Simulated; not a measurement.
# KMgBr3, a composed functional: a self-consistent calculation at fixed positions

Program: an electronic-structure code (development build), plane waves with its own PAW datasets. The cell is a known structure type with other elements put in, at an estimated volume, with no exact symmetry. It was generated, and needn't be a real material.

## Input

Lengths are in Å, energies in eV and positions fractional. Keys for the starting density, mixing and convergence are left out.

```yaml
crystal:
  lattice:
    - [4.82802708, 0.02268264, -0.00167002]
    - [0.02268264, 4.76357298, 0.01813138]
    - [-0.00167002, 0.01813138, 4.76431146]
  atoms:
    - { symbol: K, position: [0.508485, 0.523451, 0.494242] }
    - { symbol: Mg, position: [0.008572, 0.004609, 0.981059] }
    - { symbol: Br, position: [0.492865, 0.988093, 0.99269] }
    - { symbol: Br, position: [0.981993, 0.503602, 0.993021] }
    - { symbol: Br, position: [0.995775, 0.99699, 0.483404] }
kpoints:
  mp_grid: { grid: [4, 4, 4], shift: [0.5, 0.5, 0.0] }
magnetization:
  spin_polarized: false
scf:
  occupations: { method: fermi_dirac }
  lower_state_search: "off"
hamiltonian:
  pseudopotentials: { kind: paw }
  xc:
    exchange: { pbe: { weight: 1.0, kappa: 0.733, mu: 0.207 } }
    correlation: pbesol
basis:
  ecutwfc: 420
```

## Result

- Free energy: -11813.1109 eV per cell, -2362.6222 eV per atom (its zero depends on the PAW datasets)
- Energy extrapolated to zero smearing: -11813.1109 eV per cell
- Valence electrons: 40
- k-points at the start of the run: 32
- Spin: not polarised

Electrons near each atom are the smooth valence density's integral over a sphere (radii in Å: K 1.40, Mg 1.40, Br 1.40). The spheres may overlap, only waves up to 11 Å⁻¹ are summed, and the values aren't ionic charges.

| Atom | Electrons |
|---|---|
| K 1 | 7.84 |
| Mg 2 | 9.70 |
| Br 3 | 6.31 |
| Br 4 | 6.31 |
| Br 5 | 6.32 |

Long-wave Fourier components of the smooth valence density, as its integral over the cell times exp(-iG·r), in electrons:

| h k l | d, Å | Re | Im |
|---|---|---|---|
| 1 0 0 | 4.828 | 6.52 | 0.38 |
| 0 0 1 | 4.764 | 6.48 | 0.68 |
| 0 1 0 | 4.763 | 6.57 | 1.35 |
| 1 1 0 | 3.407 | 9.33 | -2.35 |
| 1 0 -1 | 3.392 | 9.29 | -1.28 |
| 1 0 1 | 3.390 | 9.41 | 0.14 |
| 0 1 1 | 3.381 | 9.35 | -0.04 |
| 1 -1 0 | 3.375 | 9.42 | -0.02 |
| 0 1 -1 | 3.356 | 9.24 | -1.48 |
| 1 1 1 | 2.778 | -5.19 | -0.12 |
| 1 1 -1 | 2.765 | -5.24 | -0.44 |
| 1 -1 -1 | 2.762 | -5.26 | -1.06 |
| 1 -1 1 | 2.746 | -5.05 | -0.72 |
| 2 0 0 | 2.414 | 15.4 | -0.48 |

This state isn't known to be the ground state.
